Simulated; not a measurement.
# Si2Ir2As2O2, r2SCANh: a self-consistent calculation at fixed positions

Program: an electronic-structure code (development build), plane waves with its own PAW datasets. The cell is a known structure type with other elements put in, then strained and with its atoms displaced. It was generated, and needn't be a real material.

## Input

Lengths are in Å, energies in eV and positions fractional. Keys for the starting density, mixing and convergence are left out.

```yaml
crystal:
  lattice:
    - [3.981797, 0.009016, -0.021476]
    - [0.009016, 3.878667, 0.030035]
    - [-0.04306, 0.060221, 7.689514]
  atoms:
    - { symbol: Si, position: [0.229987, 0.234334, 0.123129] }
    - { symbol: Si, position: [0.763347, 0.726374, 0.855688] }
    - { symbol: Ir, position: [0.742879, 0.284436, 0.494192] }
    - { symbol: Ir, position: [0.232051, 0.784417, 0.491882] }
    - { symbol: As, position: [0.254028, 0.260661, 0.682079] }
    - { symbol: As, position: [0.757176, 0.737824, 0.33227] }
    - { symbol: O, position: [0.750287, 0.25007, 0.991593] }
    - { symbol: O, position: [0.262886, 0.75886, 0.012002] }
kpoints:
  mp_grid: { grid: [3, 3, 2], shift: [0, 0, 0] }
magnetization:
  spin_polarized: false
scf:
  occupations: { method: gaussian, width: 0.0534 }
hamiltonian:
  pseudopotentials: { kind: paw }
  xc: r2scanh
basis:
  ecutwfc: 500
```

## Result

The hybrid ran on the mesh above. Its free energy and density were then corrected to a 5×5×3 mesh, by adding the change that an r2SCAN run showed between the two meshes.

- Free energy: -36033.4509 eV per cell, -4504.1814 eV per atom (its zero depends on the PAW datasets)
- Valence electrons: 84
- k-points at the start of the run: 10
- Spin: not polarised

Electrons near each atom are the smooth valence density's integral over a sphere (radii in Å: Si 1.40, Ir 1.40, As 1.40, O 0.95). The spheres may overlap, only waves up to 11 Å⁻¹ are summed, and the values aren't ionic charges.

| Atom | Electrons |
|---|---|
| Si 1 | 2.96 |
| Si 2 | 2.83 |
| Ir 3 | 16.52 |
| Ir 4 | 16.45 |
| As 5 | 14.47 |
| As 6 | 15.03 |
| O 7 | 5.59 |
| O 8 | 5.60 |

Long-wave Fourier components of the smooth valence density, as its integral over the cell times exp(-iG·r), in electrons:

| h k l | d, Å | Re | Im |
|---|---|---|---|
| 0 0 1 | 7.689 | -28.0 | -0.66 |
| 1 0 0 | 3.982 | 1.03 | 0.09 |
| 0 1 0 | 3.878 | -1.47 | -0.01 |
| 0 0 2 | 3.844 | 20.2 | 3.03 |
| 1 0 -1 | 3.552 | -17.8 | -0.34 |
| 1 0 1 | 3.520 | 15.5 | -1.78 |
| 0 1 1 | 3.485 | 19.1 | -1.27 |
| 0 1 -1 | 3.441 | -17.0 | -0.77 |
| 1 1 0 | 2.785 | 6.27 | -2.76 |
| 1 0 -2 | 2.781 | 17.8 | 0.69 |
| 1 -1 0 | 2.772 | -5.69 | -6.17 |
| 0 1 2 | 2.752 | -14.7 | 0.92 |
| 1 0 2 | 2.750 | -17.1 | 1.97 |
| 0 1 -2 | 2.709 | 16.4 | 1.38 |

This state isn't known to be the ground state.
